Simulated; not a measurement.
# Mg2Cu3O6, a composed functional: a self-consistent calculation at fixed positions

Program: an electronic-structure code (development build), plane waves with its own PAW datasets. The cell is a crystal's, with a point defect. It was generated, and needn't be a real material.

## Input

Lengths are in Å, energies in eV and positions fractional. Keys for the starting density, mixing and convergence are left out.

```yaml
crystal:
  lattice:
    - [4.046453, 0.183606, 0.112737]
    - [0.429179, 9.157737, -0.065559]
    - [0.089908, -0.022367, 3.269473]
  atoms:
    - { symbol: Mg, position: [0.253544, 0.244925, 0.380681] }
    - { symbol: Mg, position: [0.76733, 0.722579, 0.695291] }
    - { symbol: Cu, position: [0.710148, 0.074823, 0.788713] }
    - { symbol: Cu, position: [0.250881, 0.906969, 0.142684] }
    - { symbol: Cu, position: [0.259324, 0.600384, 0.176628] }
    - { symbol: O, position: [0.773116, 0.255789, 0.41248] }
    - { symbol: O, position: [0.256334, 0.748992, 0.581615] }
    - { symbol: O, position: [0.247475, 0.074262, 0.883524] }
    - { symbol: O, position: [0.233777, 0.409318, 0.881803] }
    - { symbol: O, position: [0.759826, 0.903823, 0.105015] }
    - { symbol: O, position: [0.756052, 0.60469, 0.13435] }
kpoints:
  mp_grid: { grid: [5, 2, 6], shift: [0.0, 0.5, 0.5] }
magnetization:
  spin_polarized: false
scf:
  occupations: { method: gaussian, width: 0.0463 }
  lower_state_search: "off"
hamiltonian:
  pseudopotentials: { kind: paw }
  xc: { exchange: r2scan, correlation: pbe }
basis:
  ecutwfc: 500
```

## Result

- Free energy: -27152.3544 eV per cell, -2468.3959 eV per atom (its zero depends on the PAW datasets)
- Energy extrapolated to zero smearing: -27152.3460 eV per cell
- Valence electrons: 113
- k-points at the start of the run: 30
- Spin: not polarised

Electrons near each atom are the smooth valence density's integral over a sphere (radii in Å: Mg 1.40, Cu 1.40, O 0.95). The spheres may overlap, only waves up to 11 Å⁻¹ are summed, and the values aren't ionic charges.

| Atom | Electrons |
|---|---|
| Mg 1 | 9.40 |
| Mg 2 | 10.02 |
| Cu 3 | 18.88 |
| Cu 4 | 19.20 |
| Cu 5 | 18.86 |
| O 6 | 5.56 |
| O 7 | 5.74 |
| O 8 | 5.76 |
| O 9 | 5.46 |
| O 10 | 5.71 |
| O 11 | 5.71 |

Long-wave Fourier components of the smooth valence density, as its integral over the cell times exp(-iG·r), in electrons:

| h k l | d, Å | Re | Im |
|---|---|---|---|
| 0 1 0 | 9.128 | 15.6 | 13.5 |
| 0 2 0 | 4.564 | 3.24 | -16.4 |
| 1 0 0 | 4.029 | -2.63 | -16.3 |
| 1 1 0 | 3.819 | 5.43 | 12.4 |
| 1 -1 0 | 3.566 | -11.7 | 9.75 |
| 0 0 1 | 3.265 | 17.4 | -8.88 |
| 1 2 0 | 3.170 | 10.2 | 0.78 |
| 0 1 -1 | 3.092 | -4.22 | -2.29 |
| 0 1 1 | 3.057 | 17.5 | 23.5 |
| 0 3 0 | 3.043 | 9.83 | 14.1 |
| 1 -2 0 | 2.890 | -15.9 | -6.79 |
| 0 2 -1 | 2.678 | 16.2 | 1.15 |
| 0 2 1 | 2.634 | 35.8 | 0.69 |
| 1 0 1 | 2.610 | -32.2 | -10.5 |

This state isn't known to be the ground state.
